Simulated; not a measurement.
# Ti8O24Ba8, PBE +U: a self-consistent calculation at fixed positions

Program: an electronic-structure code (development build), plane waves with its own PAW datasets. The cell is a crystal's, with a point defect. It was generated, and needn't be a real material.

## Input

Lengths are in Å, energies in eV and positions fractional. Keys for the starting density, mixing and convergence are left out.

```yaml
crystal:
  lattice:
    - [8.09822968, 0.0, 0.0]
    - [0.0, 8.09822968, 0.0]
    - [0.0, 0.0, 8.09822968]
  atoms:
    - { symbol: Ti, position: [0.0, 0.0, 0.0] }
    - { symbol: Ti, position: [0.0, 0.0, 0.5] }
    - { symbol: Ti, position: [0.0, 0.5, 0.0] }
    - { symbol: Ti, position: [0.0, 0.5, 0.5] }
    - { symbol: Ti, position: [0.5, 0.0, 0.0] }
    - { symbol: Ti, position: [0.5, 0.0, 0.5] }
    - { symbol: Ti, position: [0.5, 0.5, 0.015872143] }
    - { symbol: Ti, position: [0.5, 0.5, 0.484127857] }
    - { symbol: O, position: [0.25, 0.0, 0.0] }
    - { symbol: O, position: [0.25, 0.0, 0.5] }
    - { symbol: O, position: [0.25, 0.5, 0.0] }
    - { symbol: O, position: [0.25, 0.5, 0.5] }
    - { symbol: O, position: [0.75, 0.0, 0.0] }
    - { symbol: O, position: [0.75, 0.0, 0.5] }
    - { symbol: O, position: [0.75, 0.5, 0.0] }
    - { symbol: O, position: [0.75, 0.5, 0.5] }
    - { symbol: O, position: [0.0, 0.25, 0.0] }
    - { symbol: O, position: [0.0, 0.25, 0.5] }
    - { symbol: O, position: [0.0, 0.75, 0.0] }
    - { symbol: O, position: [0.0, 0.75, 0.5] }
    - { symbol: O, position: [0.5, 0.25, 0.0] }
    - { symbol: O, position: [0.5, 0.25, 0.5] }
    - { symbol: O, position: [0.5, 0.75, 0.0] }
    - { symbol: O, position: [0.5, 0.75, 0.5] }
    - { symbol: O, position: [0.0, 0.0, 0.25] }
    - { symbol: O, position: [0.0, 0.0, 0.75] }
    - { symbol: O, position: [0.0, 0.5, 0.25] }
    - { symbol: O, position: [0.0, 0.5, 0.75] }
    - { symbol: O, position: [0.5, 0.0, 0.25] }
    - { symbol: O, position: [0.5, 0.0, 0.75] }
    - { symbol: O, position: [0.5, 0.5, 0.25] }
    - { symbol: O, position: [0.5, 0.5, 0.75], spin: 1.0 }
    - { symbol: Ba, position: [0.25, 0.25, 0.25] }
    - { symbol: Ba, position: [0.25, 0.25, 0.75] }
    - { symbol: Ba, position: [0.25, 0.75, 0.25] }
    - { symbol: Ba, position: [0.25, 0.75, 0.75] }
    - { symbol: Ba, position: [0.75, 0.25, 0.25] }
    - { symbol: Ba, position: [0.75, 0.25, 0.75] }
    - { symbol: Ba, position: [0.75, 0.75, 0.25] }
    - { symbol: Ba, position: [0.75, 0.75, 0.75] }
kpoints:
  mp_grid: { grid: [3, 3, 3], shift: [0.0, 0.0, 0.0] }
magnetization:
  spin_polarized: true
scf:
  occupations: { method: fermi_dirac }
hamiltonian:
  pseudopotentials: { kind: paw }
  xc: pbe
  hubbard:
    projectors: all-electron-ortho-atomic
    sites: [{ species: O, l: p, u_eff: 8.96 }]
basis:
  ecutwfc: 420
total_charge: 1
```

## Result

- Free energy: -81209.4787 eV per cell, -2030.2370 eV per atom (its zero depends on the PAW datasets)
- Energy extrapolated to zero smearing: -81209.4787 eV per cell
- Valence electrons: 319
- k-points at the start of the run: 14 (the crystal's symmetry wasn't imposed)
- Spin: collinear

Electrons near each atom are the smooth valence density's integral over a sphere (radii in Å: Ti 1.40, O 0.95, Ba 1.40). The spheres may overlap, only waves up to 11 Å⁻¹ are summed, and the values aren't ionic charges. The spin moments are the program's own, from other spheres that don't overlap.

| Atom | Electrons | Spin moment, μB |
|---|---|---|
| Ti 1 | 11.24 | 0.00 |
| Ti 2 | 11.24 | 0.00 |
| Ti 3 | 11.23 | 0.00 |
| Ti 4 | 11.23 | 0.00 |
| Ti 5 | 11.23 | 0.00 |
| Ti 6 | 11.23 | 0.00 |
| Ti 7 | 11.32 | -0.01 |
| Ti 8 | 11.32 | -0.01 |
| O 9 | 5.79 | 0.00 |
| O 10 | 5.79 | 0.00 |
| O 11 | 5.79 | 0.00 |
| O 12 | 5.79 | 0.00 |
| O 13 | 5.79 | 0.00 |
| O 14 | 5.79 | 0.00 |
| O 15 | 5.79 | 0.00 |
| O 16 | 5.79 | 0.00 |
| O 17 | 5.79 | 0.00 |
| O 18 | 5.79 | 0.00 |
| O 19 | 5.79 | 0.00 |
| O 20 | 5.79 | 0.00 |
| O 21 | 5.78 | 0.01 |
| O 22 | 5.78 | 0.01 |
| O 23 | 5.78 | 0.01 |
| O 24 | 5.78 | 0.01 |
| O 25 | 5.79 | 0.00 |
| O 26 | 5.79 | 0.00 |
| O 27 | 5.79 | 0.00 |
| O 28 | 5.79 | 0.00 |
| O 29 | 5.79 | 0.00 |
| O 30 | 5.79 | 0.00 |
| O 31 | 5.86 | 0.00 |
| O 32 | 5.52 | 0.83 |
| Ba 33 | 7.39 | 0.00 |
| Ba 34 | 7.38 | 0.00 |
| Ba 35 | 7.39 | 0.00 |
| Ba 36 | 7.38 | 0.00 |
| Ba 37 | 7.39 | 0.00 |
| Ba 38 | 7.38 | 0.00 |
| Ba 39 | 7.39 | 0.00 |
| Ba 40 | 7.38 | 0.00 |

Long-wave Fourier components of the smooth valence density, as its integral over the cell times exp(-iG·r), in electrons:

| h k l | d, Å | Re | Im |
|---|---|---|---|
| 0 0 1 | 8.098 | 0.00 | -2.29 |
| 0 1 0 | 8.098 | 0.25 | 0.00 |
| 1 0 0 | 8.098 | 0.29 | 0.00 |
| 0 1 1 | 5.726 | 0.00 | 2.12 |
| 0 1 -1 | 5.726 | 0.00 | -2.12 |
| 1 0 1 | 5.726 | 0.00 | 2.14 |
| 1 0 -1 | 5.726 | 0.00 | -2.14 |
| 1 1 0 | 5.726 | -0.29 | 0.00 |
| 1 -1 0 | 5.726 | -0.29 | 0.00 |
| 1 1 1 | 4.676 | 0.00 | -2.02 |
| 1 1 -1 | 4.676 | 0.00 | 2.02 |
| 1 -1 1 | 4.676 | 0.00 | -2.02 |
| 1 -1 -1 | 4.676 | 0.00 | 2.02 |
| 0 0 2 | 4.049 | 67.6 | 0.00 |

This state isn't known to be the ground state.
